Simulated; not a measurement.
# Ag4Ti4, a composed functional: a self-consistent calculation at fixed positions

Program: an electronic-structure code (development build), plane waves with its own PAW datasets. The cell is strained, with displaced atoms. It was generated, and needn't be a real material.

## Input

Lengths are in Å, energies in eV and positions fractional. Keys for the starting density, mixing and convergence are left out.

```yaml
crystal:
  lattice:
    - [5.580029, 0.183906, 0.08289]
    - [0.183906, 5.655504, 0.078332]
    - [0.058226, 0.055024, 3.973873]
  atoms:
    - { symbol: Ag, position: [0.997686, 0.983533, 0.009983] }
    - { symbol: Ag, position: [0.996287, 0.513428, 0.996705] }
    - { symbol: Ag, position: [0.499677, 0.030602, 0.003774] }
    - { symbol: Ag, position: [0.476209, 0.517019, 0.003815] }
    - { symbol: Ti, position: [0.260573, 0.264338, 0.481587] }
    - { symbol: Ti, position: [0.247482, 0.744266, 0.53804] }
    - { symbol: Ti, position: [0.755468, 0.299859, 0.50788] }
    - { symbol: Ti, position: [0.742981, 0.746719, 0.555536] }
kpoints:
  mp_grid: { grid: [3, 3, 5], shift: [0.5, 0.0, 0.0] }
magnetization:
  spin_polarized: false
scf:
  occupations: { method: fermi_dirac, width: 0.0202 }
  lower_state_search: "off"
hamiltonian:
  pseudopotentials: { kind: paw }
  xc: { exchange: { rpw86: 0.85, rpbe: 0.15 }, correlation: lda }
basis:
  ecutwfc: 420
```

## Result

- Free energy: -40897.3269 eV per cell, -5112.1659 eV per atom (its zero depends on the PAW datasets)
- Energy extrapolated to zero smearing: -40897.3209 eV per cell
- Valence electrons: 124
- k-points at the start of the run: 23
- Spin: not polarised

Electrons near each atom are the smooth valence density's integral over a sphere (radii in Å: Ag 1.40, Ti 1.40). The spheres may overlap, only waves up to 11 Å⁻¹ are summed, and the values aren't ionic charges.

| Atom | Electrons |
|---|---|
| Ag 1 | 18.39 |
| Ag 2 | 18.53 |
| Ag 3 | 18.40 |
| Ag 4 | 18.54 |
| Ti 5 | 11.06 |
| Ti 6 | 11.11 |
| Ti 7 | 11.05 |
| Ti 8 | 11.11 |

Long-wave Fourier components of the smooth valence density, as its integral over the cell times exp(-iG·r), in electrons:

| h k l | d, Å | Re | Im |
|---|---|---|---|
| 0 1 0 | 5.645 | -4.92 | 2.27 |
| 1 0 0 | 5.569 | -0.44 | -1.88 |
| 1 1 0 | 4.100 | -0.24 | 4.41 |
| 0 0 1 | 3.971 | 24.8 | 3.25 |
| 1 -1 0 | 3.842 | 0.17 | -3.81 |
| 0 1 1 | 3.289 | -1.65 | 0.32 |
| 1 0 1 | 3.277 | -1.58 | -1.26 |
| 0 1 -1 | 3.209 | 8.33 | 2.84 |
| 1 0 -1 | 3.191 | 2.71 | -1.36 |
| 1 1 1 | 2.911 | 0.68 | 5.84 |
| 0 2 0 | 2.822 | 20.4 | -2.11 |
| 1 1 -1 | 2.797 | -0.26 | 6.88 |
| 2 0 0 | 2.785 | 19.9 | 5.05 |
| 1 -1 1 | 2.764 | -0.16 | -1.55 |

This state isn't known to be the ground state.
